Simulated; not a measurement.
# Ba3Fe2Cl2O5, r2SCAN with spin-orbit coupling: a self-consistent calculation at fixed positions

Program: an electronic-structure code (development build), plane waves with its own PAW datasets. The cell is a known structure type with other elements put in, then strained and with its atoms displaced. It was generated, and needn't be a real material.

## Input

Lengths are in Å, energies in eV and positions fractional. Keys for the starting density, mixing and convergence are left out.

```yaml
crystal:
  lattice:
    - [-0.048552, 4.111988, -0.024883]
    - [4.009733, -0.048552, 0.037064]
    - [1.868768, 2.106789, -12.081364]
  atoms:
    - { symbol: Ba, position: [0.517022, 0.488261, 0.998531] }
    - { symbol: Ba, position: [0.325109, 0.308314, 0.315956] }
    - { symbol: Ba, position: [0.675052, 0.636911, 0.685625] }
    - { symbol: Fe, position: [0.074762, 0.06223, 0.842874] }
    - { symbol: Fe, position: [0.979589, 0.920632, 0.152337] }
    - { symbol: Cl, position: [0.211857, 0.238354, 0.564666] }
    - { symbol: Cl, position: [0.808349, 0.811935, 0.396793] }
    - { symbol: O, position: [0.942942, 0.963779, 0.027615] }
    - { symbol: O, position: [0.570954, 0.065436, 0.810267] }
    - { symbol: O, position: [0.093836, 0.527448, 0.820802] }
    - { symbol: O, position: [0.352862, 0.928093, 0.200509] }
    - { symbol: O, position: [0.948313, 0.453518, 0.180924] }
kpoints:
  mp_grid: { grid: [5, 5, 2], shift: [0.5, 0.0, 0.0] }
magnetization:
  noncollinear: true
  spin_orbit: true
scf:
  occupations: { method: fermi_dirac, width: 0.0172 }
hamiltonian:
  pseudopotentials: { kind: paw_fr }
  xc: r2scan
basis:
  ecutwfc: 500
```

## Result

- Free energy: -31841.0203 eV per cell, -2653.4184 eV per atom (its zero depends on the PAW datasets)
- Energy extrapolated to zero smearing: -31841.0144 eV per cell
- Valence electrons: 106
- k-points at the start of the run: 26
- Spin: spinor wavefunctions, with every site's spin moment under 0.01 μB

Electrons near each atom are the smooth valence density's integral over a sphere (radii in Å: Ba 1.40, Fe 1.40, Cl 1.28, O 0.95). The spheres may overlap, only waves up to 11 Å⁻¹ are summed, and the values aren't ionic charges.

| Atom | Electrons |
|---|---|
| Ba 1 | 7.35 |
| Ba 2 | 7.58 |
| Ba 3 | 7.45 |
| Fe 4 | 15.77 |
| Fe 5 | 17.55 |
| Cl 6 | 6.27 |
| Cl 7 | 6.31 |
| O 8 | 5.86 |
| O 9 | 5.67 |
| O 10 | 5.69 |
| O 11 | 5.76 |
| O 12 | 5.67 |

Long-wave Fourier components of the smooth valence density, as its integral over the cell times exp(-iG·r), in electrons:

| h k l | d, Å | Re | Im |
|---|---|---|---|
| 0 0 1 | 12.085 | 22.6 | -2.21 |
| 0 0 2 | 6.043 | -18.3 | 0.20 |
| 1 0 1 | 4.061 | 14.5 | -4.43 |
| 1 0 0 | 4.045 | 23.4 | -5.19 |
| 0 0 3 | 4.028 | -24.4 | -2.58 |
| 0 1 0 | 3.966 | 19.1 | 0.26 |
| 0 1 1 | 3.943 | 19.7 | -0.10 |
| 1 0 2 | 3.680 | 1.26 | 0.20 |
| 1 0 -1 | 3.644 | 12.9 | 3.85 |
| 0 1 -1 | 3.615 | 4.08 | 4.81 |
| 0 1 2 | 3.563 | 4.71 | 0.54 |
| 1 0 3 | 3.150 | -12.9 | 6.88 |
| 0 1 -2 | 3.114 | -13.5 | -1.58 |
| 1 0 -2 | 3.113 | -9.15 | 7.88 |

A later search on this cell and these settings reached a state 283 meV per atom lower, so the state above isn't the ground state.
